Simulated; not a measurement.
# Se7Ge2Sc3Na, r2SCAN: a self-consistent calculation at fixed positions

Program: an electronic-structure code (development build), plane waves with its own PAW datasets. The cell is a crystal's, with a point defect. It was generated, and needn't be a real material.

## Input

Lengths are in Å, energies in eV and positions fractional. Keys for the starting density, mixing and convergence are left out.

```yaml
crystal:
  lattice:
    - [8.089785, 0.058271, 0.072605]
    - [-3.994429, 6.880648, -0.064994]
    - [0.058517, -0.026701, 6.412997]
  atoms:
    - { symbol: Se, position: [0.328158, 0.658559, 0.759239] }
    - { symbol: Se, position: [0.671312, 0.327604, 0.23294] }
    - { symbol: Se, position: [0.180553, 0.838074, 0.249939] }
    - { symbol: Se, position: [0.187768, 0.345866, 0.231575] }
    - { symbol: Se, position: [0.815822, 0.649704, 0.771735] }
    - { symbol: Se, position: [0.837467, 0.190671, 0.765671] }
    - { symbol: Se, position: [0.349578, 0.180458, 0.760788] }
    - { symbol: Ge, position: [0.316789, 0.645629, 0.389894] }
    - { symbol: Ge, position: [0.67814, 0.339647, 0.607311] }
    - { symbol: Sc, position: [0.534213, 0.005897, 0.996395] }
    - { symbol: Sc, position: [0.008827, 0.506518, 0.011526] }
    - { symbol: Sc, position: [0.501734, 0.493905, 0.000885] }
    - { symbol: Na, position: [0.027102, 0.99671, 0.499675] }
kpoints:
  mp_grid: { grid: [3, 3, 3], shift: [0.5, 0.5, 0.0] }
magnetization:
  spin_polarized: false
scf:
  occupations: { method: cold, width: 0.0121 }
  lower_state_search: "off"
hamiltonian:
  pseudopotentials: { kind: paw }
  xc: r2scan
total_charge: 2
basis:
  ecutwfc: 500
```

## Result

- Free energy: -54891.0035 eV per cell, -4222.3849 eV per atom (its zero depends on the PAW datasets)
- Energy extrapolated to zero smearing: -54891.0035 eV per cell
- Valence electrons: 180
- k-points at the start of the run: 14
- Spin: not polarised

Electrons near each atom are the smooth valence density's integral over a sphere (radii in Å: Se 1.40, Ge 1.40, Sc 1.40, Na 1.40). The spheres may overlap, only waves up to 11 Å⁻¹ are summed, and the values aren't ionic charges.

| Atom | Electrons |
|---|---|
| Se 1 | 15.08 |
| Se 2 | 15.12 |
| Se 3 | 14.98 |
| Se 4 | 15.10 |
| Se 5 | 15.05 |
| Se 6 | 15.10 |
| Se 7 | 14.98 |
| Ge 8 | 12.91 |
| Ge 9 | 12.92 |
| Sc 10 | 9.23 |
| Sc 11 | 9.33 |
| Sc 12 | 9.36 |
| Na 13 | 8.23 |

Long-wave Fourier components of the smooth valence density, as its integral over the cell times exp(-iG·r), in electrons:

| h k l | d, Å | Re | Im |
|---|---|---|---|
| 1 0 0 | 7.025 | -9.02 | -13.1 |
| 1 -1 0 | 6.936 | -23.7 | -13.1 |
| 0 1 0 | 6.909 | -28.4 | -16.2 |
| 0 0 1 | 6.412 | 8.64 | 13.8 |
| 1 0 1 | 4.763 | -34.8 | -3.41 |
| 1 -1 1 | 4.756 | -4.23 | 8.08 |
| 0 1 -1 | 4.720 | -11.2 | -6.13 |
| 1 0 -1 | 4.709 | 19.7 | 11.1 |
| 0 1 1 | 4.680 | -4.74 | 1.13 |
| 1 -1 -1 | 4.662 | -8.72 | -4.48 |
| 2 -1 0 | 4.044 | 33.2 | -4.76 |
| 1 1 0 | 4.028 | 34.8 | 2.81 |
| 1 -2 0 | 3.978 | 8.99 | -4.69 |
| 2 0 0 | 3.513 | -33.0 | 6.77 |

This state isn't known to be the ground state.
